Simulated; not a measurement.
# Li2Be2B2O6, a composed functional: a self-consistent calculation at fixed positions

Program: an electronic-structure code (development build), plane waves with its own PAW datasets. The cell is strained, with displaced atoms. It was generated, and needn't be a real material.

## Input

Lengths are in Å, energies in eV and positions fractional. Keys for the starting density, mixing and convergence are left out.

```yaml
crystal:
  lattice:
    - [4.553325, -0.037526, -0.019875]
    - [2.201468, 3.951129, -0.003225]
    - [1.756454, 1.438377, 5.184378]
  atoms:
    - { symbol: Li, position: [0.748543, 0.125732, 0.156495] }
    - { symbol: Li, position: [0.248823, 0.878043, 0.845639] }
    - { symbol: Be, position: [0.347218, 0.735892, 0.352708] }
    - { symbol: Be, position: [0.624513, 0.278777, 0.658222] }
    - { symbol: B, position: [0.068496, 0.370684, 0.303246] }
    - { symbol: B, position: [0.932742, 0.580043, 0.704639] }
    - { symbol: O, position: [0.093746, 0.683028, 0.213177] }
    - { symbol: O, position: [0.914725, 0.300454, 0.798804] }
    - { symbol: O, position: [0.328402, 0.114186, 0.275755] }
    - { symbol: O, position: [0.711982, 0.90151, 0.720121] }
    - { symbol: O, position: [0.254033, 0.544965, 0.653374] }
    - { symbol: O, position: [0.755049, 0.397021, 0.347667] }
kpoints:
  mp_grid: { grid: [5, 5, 4], shift: [0.5, 0.0, 0.5] }
magnetization:
  spin_polarized: false
scf:
  occupations: { method: fermi_dirac }
  lower_state_search: "off"
hamiltonian:
  pseudopotentials: { kind: paw }
  xc: { exchange: rpbe, correlation: lda }
basis:
  ecutwfc: 420
```

## Result

- Free energy: -4406.4195 eV per cell, -367.2016 eV per atom (its zero depends on the PAW datasets)
- Energy extrapolated to zero smearing: -4406.4195 eV per cell
- Valence electrons: 52
- k-points at the start of the run: 50
- Spin: not polarised

Electrons near each atom are the smooth valence density's integral over a sphere (radii in Å: Li 1.40, Be 1.31, B 1.15, O 0.95). The spheres may overlap, only waves up to 11 Å⁻¹ are summed, and the values aren't ionic charges.

| Atom | Electrons |
|---|---|
| Li 1 | 4.19 |
| Li 2 | 3.77 |
| Be 3 | 4.24 |
| Be 4 | 5.17 |
| B 5 | 6.52 |
| B 6 | 6.60 |
| O 7 | 6.03 |
| O 8 | 6.17 |
| O 9 | 6.18 |
| O 10 | 6.09 |
| O 11 | 6.16 |
| O 12 | 6.11 |

Long-wave Fourier components of the smooth valence density, as its integral over the cell times exp(-iG·r), in electrons:

| h k l | d, Å | Re | Im |
|---|---|---|---|
| 0 0 1 | 5.190 | -5.32 | -0.08 |
| 1 0 0 | 3.948 | 7.05 | 0.17 |
| 0 1 0 | 3.821 | -4.29 | -2.67 |
| 1 1 1 | 3.715 | -0.44 | -1.12 |
| 1 1 0 | 3.587 | -0.90 | 1.95 |
| 0 1 1 | 3.574 | 1.50 | 0.48 |
| 1 0 1 | 3.405 | -2.04 | 0.92 |
| 1 0 -1 | 2.932 | 6.30 | -0.87 |
| 0 1 -1 | 2.742 | 7.58 | 0.72 |
| 1 1 2 | 2.659 | 20.4 | -0.40 |
| 0 0 2 | 2.595 | -21.0 | 0.46 |
| 1 1 -1 | 2.522 | 1.88 | -0.72 |
| 0 1 2 | 2.482 | 5.85 | 1.33 |
| 1 0 2 | 2.341 | -7.06 | 0.60 |

This state isn't known to be the ground state.
